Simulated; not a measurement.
# W2Ru6, r2SCAN: a self-consistent calculation at fixed positions

Program: an electronic-structure code (development build), plane waves with its own PAW datasets. The cell is a known structure type with other elements put in, then strained and with its atoms displaced. It was generated, and needn't be a real material.

## Input

Lengths are in Å, energies in eV and positions fractional. Keys for the starting density, mixing and convergence are left out.

```yaml
crystal:
  lattice:
    - [5.340755, -0.004357, 0.041119]
    - [-2.674151, 4.786933, 0.006107]
    - [0.032998, 0.024711, 4.336752]
  atoms:
    - { symbol: W, position: [0.314402, 0.654553, 0.255151] }
    - { symbol: W, position: [0.666158, 0.357129, 0.687943] }
    - { symbol: Ru, position: [0.829192, 0.665488, 0.252456] }
    - { symbol: Ru, position: [0.115116, 0.808693, 0.780575] }
    - { symbol: Ru, position: [0.318954, 0.148961, 0.25197] }
    - { symbol: Ru, position: [0.195959, 0.361005, 0.743664] }
    - { symbol: Ru, position: [0.86317, 0.163134, 0.238053] }
    - { symbol: Ru, position: [0.623109, 0.810024, 0.763821] }
kpoints:
  mp_grid: { grid: [4, 4, 4], shift: [0.0, 0.0, 0.5] }
magnetization:
  spin_polarized: false
scf:
  occupations: { method: fermi_dirac }
  lower_state_search: "off"
hamiltonian:
  pseudopotentials: { kind: paw }
  xc: r2scan
basis:
  ecutwfc: 500
```

## Result

- Free energy: -56137.3590 eV per cell, -7017.1699 eV per atom (its zero depends on the PAW datasets)
- Energy extrapolated to zero smearing: -56137.2322 eV per cell
- Valence electrons: 124
- k-points at the start of the run: 32
- Spin: not polarised

Electrons near each atom are the smooth valence density's integral over a sphere (radii in Å: W 1.40, Ru 1.40). The spheres may overlap, only waves up to 11 Å⁻¹ are summed, and the values aren't ionic charges.

| Atom | Electrons |
|---|---|
| W 1 | 12.82 |
| W 2 | 12.83 |
| Ru 3 | 15.76 |
| Ru 4 | 15.64 |
| Ru 5 | 15.57 |
| Ru 6 | 15.71 |
| Ru 7 | 15.49 |
| Ru 8 | 15.64 |

Long-wave Fourier components of the smooth valence density, as its integral over the cell times exp(-iG·r), in electrons:

| h k l | d, Å | Re | Im |
|---|---|---|---|
| 0 1 0 | 4.785 | -3.72 | 4.34 |
| 1 -1 0 | 4.667 | 6.40 | -0.11 |
| 1 0 0 | 4.660 | 4.39 | -2.86 |
| 0 0 1 | 4.336 | -0.65 | -1.00 |
| 0 1 1 | 3.231 | -3.29 | -1.08 |
| 1 0 1 | 3.205 | 5.86 | -6.31 |
| 0 1 -1 | 3.195 | 10.7 | 9.93 |
| 1 -1 1 | 3.189 | -3.08 | 2.43 |
| 1 -1 -1 | 3.164 | 3.66 | 1.99 |
| 1 0 -1 | 3.145 | -0.35 | 2.06 |
| 1 -2 0 | 2.740 | -4.56 | 0.81 |
| 1 1 0 | 2.736 | -4.39 | 0.35 |
| 2 -1 0 | 2.670 | -2.45 | -3.96 |
| 0 2 0 | 2.392 | -24.8 | -2.62 |

This state isn't known to be the ground state.
